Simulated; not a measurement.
# Cs2Pd4P10, PBE: a self-consistent calculation at fixed positions

Program: an electronic-structure code (development build), plane waves with its own PAW datasets. The cell is a known structure type with other elements put in, then strained and with its atoms displaced. It was generated, and needn't be a real material.

## Input

Lengths are in Å, energies in eV and positions fractional. Keys for the starting density, mixing and convergence are left out.

```yaml
crystal:
  lattice:
    - [-3.497606, 4.251167, 5.811116]
    - [7.014743, 0.007346, 0.006414]
    - [3.506518, 4.256665, -5.809762]
  atoms:
    - { symbol: Cs, position: [0.628152, 0.387385, 0.84711] }
    - { symbol: Cs, position: [0.376255, 0.631887, 0.115968] }
    - { symbol: Pd, position: [0.003721, 0.006687, 0.020023] }
    - { symbol: Pd, position: [0.502914, 0.014995, 0.498943] }
    - { symbol: Pd, position: [0.969317, 0.980478, 0.499758] }
    - { symbol: Pd, position: [0.997284, 0.507605, 0.489013] }
    - { symbol: P, position: [0.340902, 0.09077, 0.15637] }
    - { symbol: P, position: [0.701349, 0.936587, 0.852115] }
    - { symbol: P, position: [0.055422, 0.37972, 0.821877] }
    - { symbol: P, position: [0.698522, 0.887541, 0.464494] }
    - { symbol: P, position: [0.924557, 0.135355, 0.183566] }
    - { symbol: P, position: [0.311654, 0.640176, 0.51144] }
    - { symbol: P, position: [0.913331, 0.603202, 0.17747] }
    - { symbol: P, position: [0.31619, 0.135886, 0.554938] }
    - { symbol: P, position: [0.068952, 0.884466, 0.813394] }
    - { symbol: P, position: [0.682267, 0.366636, 0.452693] }
kpoints:
  mp_grid: { grid: [3, 3, 3], shift: [0.0, 0.5, 0.0] }
magnetization:
  spin_polarized: false
scf:
  occupations: { method: fermi_dirac }
  lower_state_search: "off"
hamiltonian:
  pseudopotentials: { kind: paw }
  xc: pbe
basis:
  ecutwfc: 420
```

## Result

- Free energy: -46781.0229 eV per cell, -2923.8139 eV per atom (its zero depends on the PAW datasets)
- Energy extrapolated to zero smearing: -46780.8587 eV per cell
- Valence electrons: 140
- k-points at the start of the run: 14
- Spin: not polarised

Electrons near each atom are the smooth valence density's integral over a sphere (radii in Å: Cs 1.40, Pd 1.40, P 1.39). The spheres may overlap, only waves up to 11 Å⁻¹ are summed, and the values aren't ionic charges.

| Atom | Electrons |
|---|---|
| Cs 1 | 6.75 |
| Cs 2 | 6.73 |
| Pd 3 | 17.95 |
| Pd 4 | 17.95 |
| Pd 5 | 18.21 |
| Pd 6 | 17.91 |
| P 7 | 4.34 |
| P 8 | 4.51 |
| P 9 | 4.38 |
| P 10 | 5.47 |
| P 11 | 4.58 |
| P 12 | 4.45 |
| P 13 | 4.52 |
| P 14 | 4.40 |
| P 15 | 4.50 |
| P 16 | 4.66 |

Long-wave Fourier components of the smooth valence density, as its integral over the cell times exp(-iG·r), in electrons:

| h k l | d, Å | Re | Im |
|---|---|---|---|
| 1 0 0 | 6.867 | 27.6 | 4.84 |
| 0 0 1 | 6.865 | -27.8 | -2.74 |
| 0 1 0 | 6.011 | 28.9 | -0.45 |
| 1 -1 -1 | 6.002 | 27.2 | 1.80 |
| 1 0 -1 | 5.814 | 6.74 | -1.57 |
| 0 1 1 | 5.418 | 0.69 | -1.86 |
| 1 -1 0 | 5.407 | -0.43 | -0.87 |
| 1 0 1 | 4.254 | 0.31 | -5.71 |
| 1 1 0 | 3.967 | 4.55 | 5.15 |
| 0 1 -1 | 3.962 | -4.64 | -0.57 |
| 1 -1 -2 | 3.960 | -3.59 | 7.82 |
| 2 -1 -1 | 3.957 | 4.62 | -1.80 |
| 2 0 -1 | 3.527 | -31.6 | -1.78 |
| 1 0 -2 | 3.527 | 28.2 | 2.11 |

This state isn't known to be the ground state.
